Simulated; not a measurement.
# Ho4In2, LDA: a self-consistent calculation at fixed positions

Program: an electronic-structure code (development build), plane waves with its own PAW datasets. The cell is a known structure type with other elements put in, at an estimated volume. It was generated, and needn't be a real material.

## Input

Lengths are in Å, energies in eV and positions fractional. Keys for the starting density, mixing and convergence are left out.

```yaml
crystal:
  lattice:
    - [2.63284633, 4.5602207, 0.0]
    - [-2.63284633, 4.5602207, 0.0]
    - [0.0, 0.0, 6.57101147]
  atoms:
    - { symbol: Ho, position: [0.3333, 0.3334, 0.75] }
    - { symbol: Ho, position: [0.6666, 0.6667, 0.25] }
    - { symbol: In, position: [0.3333, 0.3334, 0.25] }
    - { symbol: In, position: [0.6666, 0.6667, 0.75] }
    - { symbol: Ho, position: [0.0, 0.0, 0.0] }
    - { symbol: Ho, position: [0.0, 0.0, 0.5] }
kpoints:
  mp_grid: { grid: [4, 4, 3], shift: [0.0, 0.0, 0.0] }
magnetization:
  spin_polarized: false
scf:
  occupations: { method: tetrahedron }
  lower_state_search: "off"
hamiltonian:
  pseudopotentials: { kind: paw }
  xc: lda
basis:
  ecutwfc: 420
```

## Result

- Free energy: -55306.3273 eV per cell, -9217.7212 eV per atom (its zero depends on the PAW datasets)
- Valence electrons: 110
- k-points at the start of the run: 14
- Spin: not polarised

Electrons near each atom are the smooth valence density's integral over a sphere (radii in Å: Ho 1.40, In 1.40). The spheres may overlap, only waves up to 11 Å⁻¹ are summed, and the values aren't ionic charges.

| Atom | Electrons |
|---|---|
| Ho 1 | 19.03 |
| Ho 2 | 19.03 |
| In 3 | 11.64 |
| In 4 | 11.64 |
| Ho 5 | 19.00 |
| Ho 6 | 19.00 |

Long-wave Fourier components of the smooth valence density, as its integral over the cell times exp(-iG·r), in electrons:

| h k l | d, Å | Re | Im |
|---|---|---|---|
| 0 1 0 | 4.560 | 6.80 | 0.01 |
| 1 0 0 | 4.560 | 6.80 | -0.01 |
| 1 1 0 | 4.560 | 6.82 | 0.00 |
| 0 1 1 | 3.746 | 11.2 | 0.00 |
| 0 1 -1 | 3.746 | -11.2 | 0.00 |
| 1 0 1 | 3.746 | 11.2 | 0.00 |
| 1 0 -1 | 3.746 | -11.2 | 0.00 |
| 1 1 1 | 3.746 | -11.2 | 0.00 |
| 1 1 -1 | 3.746 | 11.2 | 0.00 |
| 0 0 2 | 3.285 | -16.4 | 0.00 |
| 0 1 2 | 2.666 | 44.1 | -0.01 |
| 0 1 -2 | 2.666 | 44.1 | -0.01 |
| 1 0 2 | 2.666 | 44.1 | 0.01 |
| 1 0 -2 | 2.666 | 44.1 | 0.01 |

This state isn't known to be the ground state.
